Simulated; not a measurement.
# Cs2Rh2F8Cl, r2SCAN: a self-consistent calculation at fixed positions

Program: an electronic-structure code (development build), plane waves with its own PAW datasets. The cell is a crystal's, with a point defect. It was generated, and needn't be a real material.

## Input

Lengths are in Å, energies in eV and positions fractional. Keys for the starting density, mixing and convergence are left out.

```yaml
crystal:
  lattice:
    - [-0.159173, 5.941787, 0.153869]
    - [6.256407, -0.159173, 0.320777]
    - [2.737955, 2.74229, -5.571151]
  atoms:
    - { symbol: Cs, position: [0.241028, 0.238684, 0.504562] }
    - { symbol: Cs, position: [0.75159, 0.735912, 0.513551] }
    - { symbol: Rh, position: [0.496235, 0.012119, 0.995709], spin: 1.0 }
    - { symbol: Rh, position: [0.995509, 0.492287, 0.023933], spin: -1.0 }
    - { symbol: F, position: [0.814028, 0.31834, 0.747469] }
    - { symbol: F, position: [0.29647, 0.443826, 0.742832] }
    - { symbol: F, position: [0.444683, 0.932437, 0.754567] }
    - { symbol: F, position: [0.939202, 0.823685, 0.739959] }
    - { symbol: F, position: [0.692668, 0.546195, 0.260246] }
    - { symbol: F, position: [0.188162, 0.699037, 0.247317] }
    - { symbol: F, position: [0.050585, 0.190354, 0.249308] }
    - { symbol: F, position: [0.555294, 0.058657, 0.254325] }
    - { symbol: Cl, position: [0.612709, 0.693972, 0.009596] }
kpoints:
  mp_grid: { grid: [4, 3, 3], shift: [0.5, 0.5, 0.0] }
magnetization:
  spin_polarized: true
scf:
  occupations: { method: fermi_dirac }
hamiltonian:
  pseudopotentials: { kind: paw }
  xc: r2scan
total_charge: 2
basis:
  ecutwfc: 500
```

## Result

- Free energy: -31766.1205 eV per cell, -2443.5477 eV per atom (its zero depends on the PAW datasets)
- Energy extrapolated to zero smearing: -31766.0054 eV per cell
- Valence electrons: 113
- k-points at the start of the run: 18
- Spin: collinear
- Total spin moment of the cell: about 0.4 μB

Electrons near each atom are the smooth valence density's integral over a sphere (radii in Å: Cs 1.40, Rh 1.40, F 0.96, Cl 1.28). The spheres may overlap, only waves up to 11 Å⁻¹ are summed, and the values aren't ionic charges. The spin moments are the program's own, from other spheres that don't overlap.

| Atom | Electrons | Spin moment, μB |
|---|---|---|
| Cs 1 | 6.70 | -0.02 |
| Cs 2 | 6.73 | 0.00 |
| Rh 3 | 15.88 | 0.65 |
| Rh 4 | 15.43 | -1.20 |
| F 5 | 6.58 | -0.01 |
| F 6 | 6.58 | -0.08 |
| F 7 | 6.65 | 0.08 |
| F 8 | 6.61 | 0.30 |
| F 9 | 6.66 | 0.19 |
| F 10 | 6.57 | 0.02 |
| F 11 | 6.59 | -0.08 |
| F 12 | 6.61 | 0.06 |
| Cl 13 | 6.25 | 0.43 |

Long-wave Fourier components of the smooth valence density, as its integral over the cell times exp(-iG·r), in electrons:

| h k l | d, Å | Re | Im |
|---|---|---|---|
| 0 0 1 | 5.778 | 20.1 | -1.31 |
| 0 1 0 | 5.740 | -1.77 | 3.29 |
| 1 0 0 | 5.399 | -2.81 | 3.71 |
| 0 1 1 | 5.250 | -1.78 | 5.43 |
| 1 0 1 | 5.160 | -4.49 | 0.96 |
| 1 -1 0 | 4.419 | -20.5 | 1.42 |
| 1 1 1 | 4.177 | -25.0 | -3.80 |
| 1 1 0 | 3.578 | -32.3 | -5.64 |
| 1 -1 1 | 3.570 | -30.1 | 4.30 |
| 1 -1 -1 | 3.454 | -26.4 | -0.40 |
| 0 1 -1 | 3.444 | -0.04 | 0.41 |
| 1 0 -1 | 3.316 | -3.36 | 3.57 |
| 1 1 2 | 3.220 | -29.0 | -0.65 |
| 1 0 2 | 3.151 | -3.69 | -2.79 |

This state isn't known to be the ground state.
